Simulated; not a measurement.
# Si2Zr2Cl2, PBE0: a self-consistent calculation at fixed positions

Program: an electronic-structure code (development build), plane waves with its own PAW datasets. The cell is a known structure type with other elements put in, then strained and with its atoms displaced. It was generated, and needn't be a real material.

## Input

Lengths are in Å, energies in eV and positions fractional. Keys for the starting density, mixing and convergence are left out.

```yaml
crystal:
  lattice:
    - [3.451372, -0.004903, -0.025318]
    - [-0.004903, 3.722338, 0.059571]
    - [-0.056106, 0.132012, 8.01148]
  atoms:
    - { symbol: Si, position: [0.989561, 0.991746, 0.004319] }
    - { symbol: Si, position: [0.515212, 0.500007, 0.994716] }
    - { symbol: Zr, position: [0.000349, 0.507411, 0.270479] }
    - { symbol: Zr, position: [0.477696, 0.008024, 0.728081] }
    - { symbol: Cl, position: [0.004933, 0.488283, 0.62396] }
    - { symbol: Cl, position: [0.481538, 0.991035, 0.376808] }
kpoints:
  mp_grid: { grid: [3, 3, 1], shift: [0, 0, 0] }
magnetization:
  spin_polarized: false
scf:
  occupations: { method: fermi_dirac }
hamiltonian:
  pseudopotentials: { kind: paw }
  xc: pbe0
basis:
  ecutwfc: 420
```

## Result

The hybrid ran on the mesh above. Its free energy and density were then corrected to a 5×5×3 mesh, by adding the change that a PBE run showed between the two meshes.

- Free energy: -11809.9170 eV per cell, -1968.3195 eV per atom (its zero depends on the PAW datasets)
- Valence electrons: 46
- k-points at the start of the run: 5
- Spin: not polarised

Electrons near each atom are the smooth valence density's integral over a sphere (radii in Å: Si 1.40, Zr 1.40, Cl 1.28). The spheres may overlap, only waves up to 11 Å⁻¹ are summed, and the values aren't ionic charges.

| Atom | Electrons |
|---|---|
| Si 1 | 3.59 |
| Si 2 | 3.59 |
| Zr 3 | 10.10 |
| Zr 4 | 10.11 |
| Cl 5 | 6.42 |
| Cl 6 | 6.41 |

Long-wave Fourier components of the smooth valence density, as its integral over the cell times exp(-iG·r), in electrons:

| h k l | d, Å | Re | Im |
|---|---|---|---|
| 0 0 1 | 8.008 | -4.94 | 0.03 |
| 0 0 2 | 4.004 | -10.9 | -0.12 |
| 1 0 0 | 3.451 | 0.10 | -1.34 |
| 0 1 1 | 3.417 | 0.98 | 7.95 |
| 0 1 -1 | 3.333 | -1.11 | -7.48 |
| 1 0 -1 | 3.186 | -0.59 | 8.00 |
| 1 0 1 | 3.153 | 0.68 | -6.45 |
| 0 1 2 | 2.771 | -0.49 | 3.41 |
| 0 1 -2 | 2.683 | 0.57 | -3.06 |
| 0 0 3 | 2.669 | 8.95 | 0.03 |
| 1 0 -2 | 2.633 | -0.16 | 4.07 |
| 1 0 2 | 2.596 | -0.03 | -2.39 |
| 1 -1 0 | 2.533 | -13.4 | -1.05 |
| 1 1 0 | 2.527 | -13.4 | -0.73 |

This state isn't known to be the ground state.
